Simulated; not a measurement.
# NiAgO2, a composed functional: a self-consistent calculation at fixed positions

Program: an electronic-structure code (development build), plane waves with its own PAW datasets. The cell is strained, with displaced atoms. It was generated, and needn't be a real material.

## Input

Lengths are in Å, energies in eV and positions fractional. Keys for the starting density, mixing and convergence are left out.

```yaml
crystal:
  lattice:
    - [2.961956, -0.002173, 0.00021]
    - [-1.48286, 2.570782, -0.000209]
    - [0.001692, -1.713377, 6.235775]
  atoms:
    - { symbol: Ni, position: [0.463467, 0.969218, 0.505489], spin: 2.0 }
    - { symbol: Ag, position: [0.971771, 0.991177, 0.062416] }
    - { symbol: O, position: [0.122643, 0.180255, 0.369668] }
    - { symbol: O, position: [0.92021, 0.818728, 0.685775] }
kpoints:
  mp_grid: { grid: [7, 7, 3], shift: [0, 0, 0] }
magnetization:
  spin_polarized: true
scf:
  occupations: { method: fermi_dirac, width: 0.0156 }
hamiltonian:
  pseudopotentials: { kind: paw }
  xc: { exchange: pbe, correlation: pbe, exx: { coeff: 0.379 } }
basis:
  ecutwfc: 420
```

## Result

- Free energy: -14563.3188 eV per cell, -3640.8297 eV per atom (its zero depends on the PAW datasets)
- Energy extrapolated to zero smearing: -14563.3188 eV per cell
- Valence electrons: 49
- k-points at the start of the run: 74
- Spin: collinear
- Total spin moment of the cell: about 1.0 μB

Electrons near each atom are the smooth valence density's integral over a sphere (radii in Å: Ni 1.38, Ag 1.40, O 0.95). The spheres may overlap, only waves up to 11 Å⁻¹ are summed, and the values aren't ionic charges. The spin moments are the program's own, from other spheres that don't overlap.

| Atom | Electrons | Spin moment, μB |
|---|---|---|
| Ni 1 | 18.36 | 1.11 |
| Ag 2 | 18.22 | -0.01 |
| O 3 | 5.87 | 0.01 |
| O 4 | 5.61 | -0.18 |

Long-wave Fourier components of the smooth valence density, as its integral over the cell times exp(-iG·r), in electrons:

| h k l | d, Å | Re | Im |
|---|---|---|---|
| 0 0 1 | 6.236 | -6.87 | -4.82 |
| 0 0 2 | 3.118 | 19.2 | -8.89 |
| 0 1 -1 | 2.546 | 2.08 | 2.78 |
| 1 -1 0 | 2.544 | 5.54 | -0.04 |
| 1 0 0 | 2.541 | 5.20 | -1.75 |
| 0 1 0 | 2.478 | 25.8 | 2.87 |
| 1 -1 1 | 2.476 | 21.9 | -2.74 |
| 1 0 -1 | 2.473 | 21.2 | 8.98 |
| 0 1 -2 | 2.252 | 11.0 | 7.83 |
| 1 -1 -1 | 2.251 | 13.7 | 5.42 |
| 1 0 1 | 2.249 | 14.5 | 2.11 |
| 0 1 1 | 2.118 | -8.40 | -3.67 |
| 1 -1 2 | 2.117 | -8.27 | -2.81 |
| 1 0 -2 | 2.115 | -10.8 | 3.04 |

This state isn't known to be the ground state.
